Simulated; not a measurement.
# In4Si2Te6Gd4Ge4, a composed functional: a self-consistent calculation at fixed positions

Program: an electronic-structure code (development build), plane waves with its own PAW datasets. The cell is a stack of two films. It was generated, and needn't be a real material.

## Input

Lengths are in Å, energies in eV and positions fractional. Keys for the starting density, mixing and convergence are left out.

```yaml
crystal:
  lattice:
    - [7.156198, -0.039163, -0.025063]
    - [-0.039003, 6.92346, 0.042141]
    - [-0.059129, 0.099824, 16.649507]
  atoms:
    - { symbol: In, position: [0.613829, 0.382889, 0.051435] }
    - { symbol: In, position: [0.6112, 0.875748, 0.401426] }
    - { symbol: Si, position: [0.445016, 0.380983, 0.288722] }
    - { symbol: Si, position: [0.448333, 0.890218, 0.631487] }
    - { symbol: Te, position: [0.35031, 0.205957, 0.172245] }
    - { symbol: Te, position: [0.336162, 0.712093, 0.518039] }
    - { symbol: Te, position: [0.343425, 0.726762, 0.286622] }
    - { symbol: Te, position: [0.353249, 0.22156, 0.632603] }
    - { symbol: Te, position: [0.352922, 0.711334, 0.063891] }
    - { symbol: Te, position: [0.343275, 0.210417, 0.406106] }
    - { symbol: Gd, position: [0.069436, 0.025052, 0.783119] }
    - { symbol: Gd, position: [0.217027, 0.533606, 0.783732] }
    - { symbol: Gd, position: [0.725404, 0.670503, 0.78982] }
    - { symbol: Gd, position: [0.580704, 0.167346, 0.781329] }
    - { symbol: In, position: [0.886449, 0.348464, 0.916027] }
    - { symbol: In, position: [0.398205, 0.853848, 0.912075] }
    - { symbol: Ge, position: [0.276796, 0.231273, 0.916963] }
    - { symbol: Ge, position: [0.008291, 0.731355, 0.914378] }
    - { symbol: Ge, position: [0.515046, 0.465533, 0.913146] }
    - { symbol: Ge, position: [0.782355, 0.961638, 0.913976] }
kpoints:
  mp_grid: { grid: [3, 3, 1], shift: [0.5, 0.5, 0.5] }
magnetization:
  spin_polarized: false
scf:
  occupations: { method: fermi_dirac, width: 0.0488 }
  lower_state_search: "off"
hamiltonian:
  pseudopotentials: { kind: paw }
  xc: { exchange: slater, correlation: pbe }
basis:
  ecutwfc: 420
```

## Result

- Free energy: -116301.6032 eV per cell, -5815.0802 eV per atom (its zero depends on the PAW datasets)
- Energy extrapolated to zero smearing: -116300.9122 eV per cell
- Valence electrons: 284
- k-points at the start of the run: 5
- Spin: not polarised

Electrons near each atom are the smooth valence density's integral over a sphere (radii in Å: In 1.40, Si 1.40, Te 1.40, Gd 1.40, Ge 1.40). The spheres may overlap, only waves up to 11 Å⁻¹ are summed, and the values aren't ionic charges.

| Atom | Electrons |
|---|---|
| In 1 | 11.45 |
| In 2 | 11.37 |
| Si 3 | 3.38 |
| Si 4 | 3.24 |
| Te 5 | 14.08 |
| Te 6 | 14.08 |
| Te 7 | 14.05 |
| Te 8 | 14.17 |
| Te 9 | 14.00 |
| Te 10 | 14.10 |
| Gd 11 | 15.85 |
| Gd 12 | 15.84 |
| Gd 13 | 15.88 |
| Gd 14 | 15.89 |
| In 15 | 11.48 |
| In 16 | 11.55 |
| Ge 17 | 12.91 |
| Ge 18 | 12.99 |
| Ge 19 | 13.16 |
| Ge 20 | 13.01 |

Long-wave Fourier components of the smooth valence density, as its integral over the cell times exp(-iG·r), in electrons:

| h k l | d, Å | Re | Im |
|---|---|---|---|
| 0 0 1 | 16.648 | 61.6 | 67.0 |
| 0 0 2 | 8.324 | -5.63 | 76.9 |
| 1 0 0 | 7.156 | -71.3 | -55.5 |
| 0 1 0 | 6.923 | 1.63 | 1.66 |
| 1 0 -1 | 6.591 | 29.5 | -4.74 |
| 1 0 1 | 6.558 | -6.47 | 44.6 |
| 0 1 1 | 6.420 | -12.0 | -1.51 |
| 0 1 -1 | 6.365 | -23.4 | -5.56 |
| 0 0 3 | 5.549 | -25.8 | 6.55 |
| 1 0 -2 | 5.445 | 8.99 | -7.78 |
| 1 0 2 | 5.408 | -30.0 | 13.5 |
| 0 1 2 | 5.354 | -24.0 | 18.8 |
| 0 1 -2 | 5.291 | 8.49 | 2.02 |
| 1 -1 0 | 5.003 | 13.9 | -7.22 |

This state isn't known to be the ground state.
